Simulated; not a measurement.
# W2C2, PBE: a self-consistent calculation at fixed positions

Program: an electronic-structure code (development build), plane waves with its own PAW datasets. The cell is a slab in vacuum. It was generated, and needn't be a real material.

## Input

Lengths are in Å, energies in eV and positions fractional. Keys for the starting density, mixing and convergence are left out.

```yaml
crystal:
  lattice:
    - [2.836307, 0.0, 0.0]
    - [1.510612, 2.484307, 0.0]
    - [0.0, 0.0, 18.255017]
  atoms:
    - { symbol: W, position: [0.961123, 0.039257, 0.119056] }
    - { symbol: W, position: [0.969361, 0.009545, 0.269137] }
    - { symbol: C, position: [0.610716, 0.702797, 0.038887] }
    - { symbol: C, position: [0.658572, 0.725171, 0.188561] }
kpoints:
  mp_grid: { grid: [7, 7, 1], shift: [0.0, 0.0, 0.0] }
magnetization:
  spin_polarized: false
scf:
  occupations: { method: fermi_dirac }
hamiltonian:
  pseudopotentials: { kind: paw }
  xc: pbe
basis:
  ecutwfc: 420
```

## Result

- Free energy: -21266.1969 eV per cell, -5316.5492 eV per atom (its zero depends on the PAW datasets)
- Energy extrapolated to zero smearing: -21266.1448 eV per cell
- Valence electrons: 36
- k-points at the start of the run: 25
- Spin: not polarised

Electrons near each atom are the smooth valence density's integral over a sphere (radii in Å: W 1.40, C 1.06). The spheres may overlap, only waves up to 11 Å⁻¹ are summed, and the values aren't ionic charges.

| Atom | Electrons |
|---|---|
| W 1 | 13.29 |
| W 2 | 12.64 |
| C 3 | 3.49 |
| C 4 | 4.26 |

Long-wave Fourier components of the smooth valence density, as its integral over the cell times exp(-iG·r), in electrons:

| h k l | d, Å | Re | Im |
|---|---|---|---|
| 0 0 1 | 18.255 | 13.7 | -27.5 |
| 0 0 2 | 9.127 | -10.9 | -14.2 |
| 0 0 3 | 6.085 | -3.82 | 0.93 |
| 0 0 4 | 4.564 | 0.83 | -5.68 |
| 0 0 5 | 3.651 | -8.78 | -3.97 |
| 0 0 6 | 3.042 | -5.50 | 8.14 |
| 0 0 7 | 2.608 | 6.58 | 5.80 |
| 1 1 0 | 2.502 | 9.27 | -2.13 |
| 0 1 0 | 2.484 | 10.3 | 1.76 |
| 1 1 1 | 2.479 | 1.59 | -9.99 |
| 1 1 -1 | 2.479 | 3.21 | 5.80 |
| 0 1 1 | 2.462 | 3.67 | -7.54 |
| 0 1 -1 | 2.462 | 1.99 | 10.1 |
| 1 0 0 | 2.424 | 8.37 | 4.91 |

This state isn't known to be the ground state.
